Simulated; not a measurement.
# NF3, revPBE0: a self-consistent calculation at fixed positions

Program: an electronic-structure code (development build), plane waves with its own PAW datasets. The system is an isolated atom, molecule or cluster in a periodic box.

## Input

Lengths are in Å, energies in eV and positions fractional. Keys for the starting density, mixing and convergence are left out.

```yaml
crystal:
  lattice:
    - [10.772604, 0.0, 0.0]
    - [0.0, 10.959923, 0.0]
    - [0.0, 0.0, 9.650122]
  atoms:
    - { symbol: "N", position: [0.482587702, 0.497926797, 0.533828108] }
    - { symbol: F, position: [0.426484298, 0.592356065, 0.482226619] }
    - { symbol: F, position: [0.585267764, 0.465788349, 0.462973059] }
    - { symbol: F, position: [0.414732236, 0.407643935, 0.537026941] }
kpoints:
  mp_grid: { grid: [1, 1, 1], shift: [0, 0, 0] }
magnetization:
  spin_polarized: false
scf:
  occupations: { method: fermi_dirac }
hamiltonian:
  pseudopotentials: { kind: paw }
  xc: revpbe0
basis:
  ecutwfc: 420
```

## Result

- Free energy: -2805.3466 eV per cell, -701.3366 eV per atom (its zero depends on the PAW datasets)
- Valence electrons: 26
- k-points at the start of the run: 1
- Spin: not polarised

Electrons near each atom are the smooth valence density's integral over a sphere (radii in Å: N 1.02, F 0.96). The spheres may overlap, only waves up to 11 Å⁻¹ are summed, and the values aren't ionic charges.

| Atom | Electrons |
|---|---|
| N 1 | 6.57 |
| F 2 | 6.93 |
| F 3 | 6.87 |
| F 4 | 7.06 |

Long-wave Fourier components of the smooth valence density, as its integral over the cell times exp(-iG·r), in electrons:

| h k l | d, Å | Re | Im |
|---|---|---|---|
| 0 1 0 | 10.960 | -22.9 | -1.50 |
| 1 0 0 | 10.773 | -22.7 | -3.51 |
| 0 0 1 | 9.650 | -24.6 | 0.27 |
| 1 1 0 | 7.683 | 20.5 | 3.59 |
| 1 -1 0 | 7.683 | 19.5 | 1.32 |
| 0 1 1 | 7.243 | 22.6 | 1.19 |
| 0 1 -1 | 7.243 | 20.8 | 1.51 |
| 1 0 1 | 7.188 | 22.8 | 3.05 |
| 1 0 -1 | 7.188 | 20.1 | 3.71 |
| 1 1 1 | 6.011 | -21.4 | -3.91 |
| 1 1 -1 | 6.011 | -17.4 | -2.86 |
| 1 -1 1 | 6.011 | -18.9 | -0.36 |
| 1 -1 -1 | 6.011 | -18.0 | -2.37 |
| 0 2 0 | 5.480 | 15.2 | 2.74 |

This state isn't known to be the ground state.
